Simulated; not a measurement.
# MgCl2O2H4, PBE: a self-consistent calculation at fixed positions

Program: an electronic-structure code (development build), plane waves with its own PAW datasets. The cell is strained, with displaced atoms. It was generated, and needn't be a real material.

## Input

Lengths are in Å, energies in eV and positions fractional. Keys for the starting density, mixing and convergence are left out.

```yaml
crystal:
  lattice:
    - [3.773615, 4.375956, 0.090308]
    - [3.626648, -4.248629, 0.056141]
    - [0.471443, -0.005049, -3.515597]
  atoms:
    - { symbol: Mg, position: [0.995128, 0.000945, 0.014492] }
    - { symbol: Cl, position: [0.249791, 0.242028, 0.442613] }
    - { symbol: Cl, position: [0.773252, 0.743453, 0.559932] }
    - { symbol: O, position: [0.214463, 0.759377, 0.008711] }
    - { symbol: O, position: [0.752279, 0.233367, 0.996577] }
    - { symbol: H, position: [0.412141, 0.814898, 0.997977] }
    - { symbol: H, position: [0.194327, 0.581493, 0.004346] }
    - { symbol: H, position: [0.585091, 0.193892, 0.037385] }
    - { symbol: H, position: [0.795309, 0.403932, 0.996027] }
kpoints:
  mp_grid: { grid: [3, 4, 5], shift: [0.5, 0.5, 0.5] }
magnetization:
  spin_polarized: false
scf:
  occupations: { method: fermi_dirac, width: 0.1143 }
  lower_state_search: "off"
hamiltonian:
  pseudopotentials: { kind: paw }
  xc: pbe
basis:
  ecutwfc: 420
```

## Result

- Free energy: -5287.3038 eV per cell, -587.4782 eV per atom (its zero depends on the PAW datasets)
- Energy extrapolated to zero smearing: -5287.3038 eV per cell
- Valence electrons: 40
- k-points at the start of the run: 30
- Spin: not polarised

Electrons near each atom are the smooth valence density's integral over a sphere (radii in Å: Mg 1.40, Cl 1.28, O 0.95, H 0.66). The spheres may overlap, only waves up to 11 Å⁻¹ are summed, and the values aren't ionic charges.

| Atom | Electrons |
|---|---|
| Mg 1 | 9.29 |
| Cl 2 | 6.26 |
| Cl 3 | 6.27 |
| O 4 | 5.89 |
| O 5 | 6.06 |
| H 6 | 0.70 |
| H 7 | 0.99 |
| H 8 | 1.07 |
| H 9 | 1.09 |

Long-wave Fourier components of the smooth valence density, as its integral over the cell times exp(-iG·r), in electrons:

| h k l | d, Å | Re | Im |
|---|---|---|---|
| 1 0 0 | 5.692 | 10.1 | 0.35 |
| 0 1 0 | 5.500 | 8.86 | -0.09 |
| 1 -1 0 | 4.310 | 5.73 | -1.78 |
| 1 1 0 | 3.675 | 9.27 | 1.75 |
| 0 0 1 | 3.524 | 11.2 | -0.91 |
| 1 0 1 | 3.115 | 4.18 | -0.01 |
| 0 1 1 | 3.095 | 4.89 | -0.90 |
| 1 0 -1 | 2.891 | 9.70 | 0.86 |
| 0 1 -1 | 2.854 | 9.26 | 0.67 |
| 2 0 0 | 2.846 | -8.29 | -0.47 |
| 0 2 0 | 2.750 | -8.15 | -0.96 |
| 1 -1 -1 | 2.738 | -8.51 | 0.61 |
| 1 -1 1 | 2.719 | -8.27 | -0.19 |
| 2 -1 0 | 2.708 | 6.19 | -0.19 |

This state isn't known to be the ground state.
